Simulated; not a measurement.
# NiHgNa2O2, a composed functional: a self-consistent calculation at fixed positions

Program: an electronic-structure code (development build), plane waves with its own PAW datasets. The cell is a known structure type with other elements put in, at an estimated volume. It was generated, and needn't be a real material.

## Input

Lengths are in Å, energies in eV and positions fractional. Keys for the starting density, mixing and convergence are left out.

```yaml
crystal:
  lattice:
    - [0.0, 4.17566377, 0.0]
    - [4.17566377, 0.0, 0.0]
    - [2.08783188, 2.08783188, -5.25504451]
  atoms:
    - { symbol: Ni, position: [0.0, 0.0, 0.0] }
    - { symbol: Hg, position: [0.581, 0.581, 0.838] }
    - { symbol: Na, position: [0.266, 0.766, 0.468] }
    - { symbol: Na, position: [0.766, 0.266, 0.468] }
    - { symbol: O, position: [0.833, 0.833, 0.334] }
    - { symbol: O, position: [0.159, 0.159, 0.682] }
kpoints:
  mp_grid: { grid: [5, 5, 4], shift: [0.0, 0.0, 0.0] }
magnetization:
  spin_polarized: false
scf:
  occupations: { method: gaussian, width: 0.1915 }
  lower_state_search: "off"
hamiltonian:
  pseudopotentials: { kind: paw }
  xc: { exchange: { rpbe: 0.64, rpw86: 0.36 }, correlation: vwn5 }
basis:
  ecutwfc: 420
```

## Result

- Free energy: -23994.4991 eV per cell, -3999.0832 eV per atom (its zero depends on the PAW datasets)
- Energy extrapolated to zero smearing: -23994.4105 eV per cell
- Valence electrons: 68
- k-points at the start of the run: 33
- Spin: not polarised

Electrons near each atom are the smooth valence density's integral over a sphere (radii in Å: Ni 1.38, Hg 1.40, Na 1.40, O 0.95). The spheres may overlap, only waves up to 11 Å⁻¹ are summed, and the values aren't ionic charges.

| Atom | Electrons |
|---|---|
| Ni 1 | 18.57 |
| Hg 2 | 18.59 |
| Na 3 | 8.56 |
| Na 4 | 8.56 |
| O 5 | 5.74 |
| O 6 | 5.73 |

Long-wave Fourier components of the smooth valence density, as its integral over the cell times exp(-iG·r), in electrons:

| h k l | d, Å | Re | Im |
|---|---|---|---|
| 0 0 1 | 5.255 | 4.46 | 11.5 |
| 0 1 0 | 3.881 | 7.31 | 7.45 |
| 0 1 1 | 3.881 | 7.31 | -7.45 |
| 1 0 0 | 3.881 | 7.31 | 7.45 |
| 1 0 1 | 3.881 | 7.31 | -7.45 |
| 1 1 1 | 2.953 | 21.5 | 0.00 |
| 1 -1 0 | 2.953 | 21.5 | 0.00 |
| 0 1 2 | 2.684 | 3.88 | -10.7 |
| 0 1 -1 | 2.684 | 3.88 | 10.7 |
| 1 0 2 | 2.684 | 3.88 | -10.7 |
| 1 0 -1 | 2.684 | 3.88 | 10.7 |
| 0 0 2 | 2.627 | 14.7 | 15.4 |
| 1 1 0 | 2.574 | 26.7 | -11.9 |
| 1 1 2 | 2.574 | 26.7 | 11.9 |

This state isn't known to be the ground state.
